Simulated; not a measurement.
# Ni2Si6Y2, r2SCAN: a self-consistent calculation at fixed positions

Program: an electronic-structure code (development build), plane waves with its own PAW datasets. The cell is strained, with displaced atoms. It was generated, and needn't be a real material.

## Input

Lengths are in Å, energies in eV and positions fractional. Keys for the starting density, mixing and convergence are left out.

```yaml
crystal:
  lattice:
    - [-3.853195, 0.031428, 0.00698]
    - [0.030935, -3.824896, 0.023998]
    - [-0.033707, 1.848735, 10.266158]
  atoms:
    - { symbol: Ni, position: [0.501186, 0.660198, 0.241005] }
    - { symbol: Si, position: [0.902225, 0.594626, 0.1425] }
    - { symbol: "Y", position: [0.027254, 0.158965, 0.314218] }
    - { symbol: Si, position: [0.439212, 0.014214, 0.136127] }
    - { symbol: Si, position: [0.424082, 0.238048, 0.573086] }
    - { symbol: Ni, position: [0.405403, 0.414205, 0.764295] }
    - { symbol: Si, position: [0.489225, 0.737775, 0.444941] }
    - { symbol: "Y", position: [0.983268, 0.821194, 0.646762] }
    - { symbol: Si, position: [0.012093, 0.433559, 0.872642] }
    - { symbol: Si, position: [0.526231, 0.936245, 0.870793] }
kpoints:
  mp_grid: { grid: [5, 5, 2], shift: [0.0, 0.0, 0.5] }
magnetization:
  spin_polarized: false
scf:
  occupations: { method: gaussian, width: 0.1169 }
  lower_state_search: "off"
hamiltonian:
  pseudopotentials: { kind: paw }
  xc: r2scan
basis:
  ecutwfc: 500
```

## Result

- Free energy: -23243.9212 eV per cell, -2324.3921 eV per atom (its zero depends on the PAW datasets)
- Energy extrapolated to zero smearing: -23243.9114 eV per cell
- Valence electrons: 82
- k-points at the start of the run: 25
- Spin: not polarised

Electrons near each atom are the smooth valence density's integral over a sphere (radii in Å: Ni 1.38, Si 1.40, Y 1.40). The spheres may overlap, only waves up to 11 Å⁻¹ are summed, and the values aren't ionic charges.

| Atom | Electrons |
|---|---|
| Ni 1 | 19.15 |
| Si 2 | 4.42 |
| Y 3 | 9.33 |
| Si 4 | 4.25 |
| Si 5 | 4.25 |
| Ni 6 | 18.94 |
| Si 7 | 4.01 |
| Y 8 | 9.22 |
| Si 9 | 4.05 |
| Si 10 | 3.54 |

Long-wave Fourier components of the smooth valence density, as its integral over the cell times exp(-iG·r), in electrons:

| h k l | d, Å | Re | Im |
|---|---|---|---|
| 0 0 1 | 10.277 | -4.64 | -1.26 |
| 0 0 2 | 5.139 | -37.6 | -1.28 |
| 1 0 0 | 3.853 | -17.9 | -9.33 |
| 0 1 0 | 3.768 | -14.0 | 6.22 |
| 0 1 -1 | 3.751 | -17.1 | 4.95 |
| 1 0 1 | 3.612 | 1.86 | 2.22 |
| 1 0 -1 | 3.603 | -12.8 | -1.43 |
| 0 0 3 | 3.426 | -0.75 | 5.45 |
| 0 1 1 | 3.357 | 8.12 | -6.61 |
| 0 1 -2 | 3.322 | 6.85 | -0.83 |
| 1 0 2 | 3.088 | 20.6 | 5.98 |
| 1 0 -2 | 3.077 | 15.9 | 9.16 |
| 0 1 2 | 2.818 | 24.6 | -4.43 |
| 0 1 -3 | 2.783 | 24.3 | -6.20 |

This state isn't known to be the ground state.
